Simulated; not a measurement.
# Ni2ZnGa, PBEsol: a self-consistent calculation at fixed positions

Program: an electronic-structure code (development build), plane waves with its own PAW datasets. The cell is a known structure type with other elements put in, then strained and with its atoms displaced. It was generated, and needn't be a real material.

## Input

Lengths are in Å, energies in eV and positions fractional. Keys for the starting density, mixing and convergence are left out.

```yaml
crystal:
  lattice:
    - [-0.000474, 2.979804, 2.992604]
    - [3.021228, -0.001604, 2.993734]
    - [2.967652, 2.927357, 0.051972]
  atoms:
    - { symbol: Ni, position: [0.210054, 0.335568, 0.219332] }
    - { symbol: Ni, position: [0.670127, 0.747225, 0.774961] }
    - { symbol: Zn, position: [0.042808, 0.971072, 0.038628] }
    - { symbol: Ga, position: [0.489568, 0.475041, 0.477589] }
kpoints:
  mp_grid: { grid: [5, 5, 5], shift: [0.5, 0.5, 0.0] }
magnetization:
  spin_polarized: true
  magnetic_field: -3.04
scf:
  occupations: { method: fermi_dirac }
hamiltonian:
  pseudopotentials: { kind: paw }
  xc: pbesol
basis:
  ecutwfc: 420
```

## Result

- Free energy: -18634.4109 eV per cell, -4658.6027 eV per atom (its zero depends on the PAW datasets)
- Energy extrapolated to zero smearing: -18634.3744 eV per cell
- Valence electrons: 61
- k-points at the start of the run: 63
- Spin: collinear, with every site's spin moment under 0.01 μB

Electrons near each atom are the smooth valence density's integral over a sphere (radii in Å: Ni 1.38, Zn 1.40, Ga 1.40). The spheres may overlap, only waves up to 11 Å⁻¹ are summed, and the values aren't ionic charges.

| Atom | Electrons |
|---|---|
| Ni 1 | 17.82 |
| Ni 2 | 17.84 |
| Zn 3 | 11.75 |
| Ga 4 | 12.36 |

Long-wave Fourier components of the smooth valence density, as its integral over the cell times exp(-iG·r), in electrons:

| h k l | d, Å | Re | Im |
|---|---|---|---|
| 0 1 0 | 3.453 | -8.43 | 2.19 |
| 1 0 0 | 3.452 | -4.40 | -4.40 |
| 1 1 1 | 3.451 | 6.00 | -5.52 |
| 0 0 1 | 3.371 | 4.18 | -3.42 |
| 0 1 1 | 2.994 | -9.22 | 8.72 |
| 1 1 0 | 2.966 | -7.61 | -1.63 |
| 1 0 1 | 2.954 | -8.85 | -12.7 |
| 1 2 1 | 2.127 | 31.9 | 0.21 |
| 1 -1 0 | 2.122 | 30.6 | 9.33 |
| 2 1 1 | 2.112 | 29.9 | 9.26 |
| 1 0 -1 | 2.088 | 33.0 | 6.55 |
| 1 1 2 | 2.084 | 33.1 | 3.14 |
| 0 1 -1 | 2.075 | 31.7 | -2.51 |
| 0 2 1 | 1.817 | 6.28 | -5.57 |

This state isn't known to be the ground state.
